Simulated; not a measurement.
# Cd2Cl2O2H2, PBE: a self-consistent calculation at fixed positions

Program: an electronic-structure code (development build), plane waves with its own PAW datasets. The cell is strained, with displaced atoms. It was generated, and needn't be a real material.

## Input

Lengths are in Å, energies in eV and positions fractional. Keys for the starting density, mixing and convergence are left out.

```yaml
crystal:
  lattice:
    - [1.753078, 3.096131, 0.004797]
    - [-1.742678, 3.090127, -0.018092]
    - [0.064227, -0.021538, 9.949496]
  atoms:
    - { symbol: Cd, position: [0.323729, 0.341774, 0.003532] }
    - { symbol: Cd, position: [0.664389, 0.669894, 0.497343] }
    - { symbol: Cl, position: [0.327856, 0.338927, 0.336937] }
    - { symbol: Cl, position: [0.667257, 0.660387, 0.834997] }
    - { symbol: O, position: [0.006896, 0.977831, 0.096525] }
    - { symbol: O, position: [0.993664, 0.004011, 0.600833] }
    - { symbol: H, position: [0.996243, 0.999412, 0.999964] }
    - { symbol: H, position: [0.999792, 0.01033, 0.496414] }
kpoints:
  mp_grid: { grid: [6, 6, 2], shift: [0.5, 0.5, 0.5] }
magnetization:
  spin_polarized: false
scf:
  occupations: { method: fermi_dirac }
  lower_state_search: "off"
hamiltonian:
  pseudopotentials: { kind: paw }
  xc: pbe
basis:
  ecutwfc: 420
```

## Result

- Free energy: -19834.5961 eV per cell, -2479.3245 eV per atom (its zero depends on the PAW datasets)
- Energy extrapolated to zero smearing: -19834.5961 eV per cell
- Valence electrons: 68
- k-points at the start of the run: 36
- Spin: not polarised

Electrons near each atom are the smooth valence density's integral over a sphere (radii in Å: Cd 1.40, Cl 1.28, O 0.95, H 0.66). The spheres may overlap, only waves up to 11 Å⁻¹ are summed, and the values aren't ionic charges.

| Atom | Electrons |
|---|---|
| Cd 1 | 18.87 |
| Cd 2 | 18.84 |
| Cl 3 | 6.27 |
| Cl 4 | 6.24 |
| O 5 | 5.83 |
| O 6 | 5.72 |
| H 7 | 1.14 |
| H 8 | 0.97 |

Long-wave Fourier components of the smooth valence density, as its integral over the cell times exp(-iG·r), in electrons:

| h k l | d, Å | Re | Im |
|---|---|---|---|
| 0 0 1 | 9.949 | 0.03 | -0.57 |
| 0 0 2 | 4.974 | 33.6 | -0.83 |
| 0 0 3 | 3.316 | 0.33 | -1.97 |
| 1 1 0 | 3.093 | -7.20 | 0.41 |
| 1 0 0 | 3.048 | -6.37 | -0.55 |
| 0 1 0 | 3.039 | -7.66 | 0.98 |
| 1 1 -1 | 2.957 | -5.27 | 19.8 |
| 1 1 1 | 2.950 | 5.48 | 20.6 |
| 1 0 1 | 2.922 | -4.40 | -20.1 |
| 0 1 -1 | 2.917 | 3.74 | -19.3 |
| 1 0 -1 | 2.907 | 6.17 | -20.5 |
| 0 1 1 | 2.895 | -5.20 | -18.6 |
| 1 1 -2 | 2.632 | -8.75 | 10.3 |
| 1 1 2 | 2.622 | -6.22 | -9.83 |

This state isn't known to be the ground state.
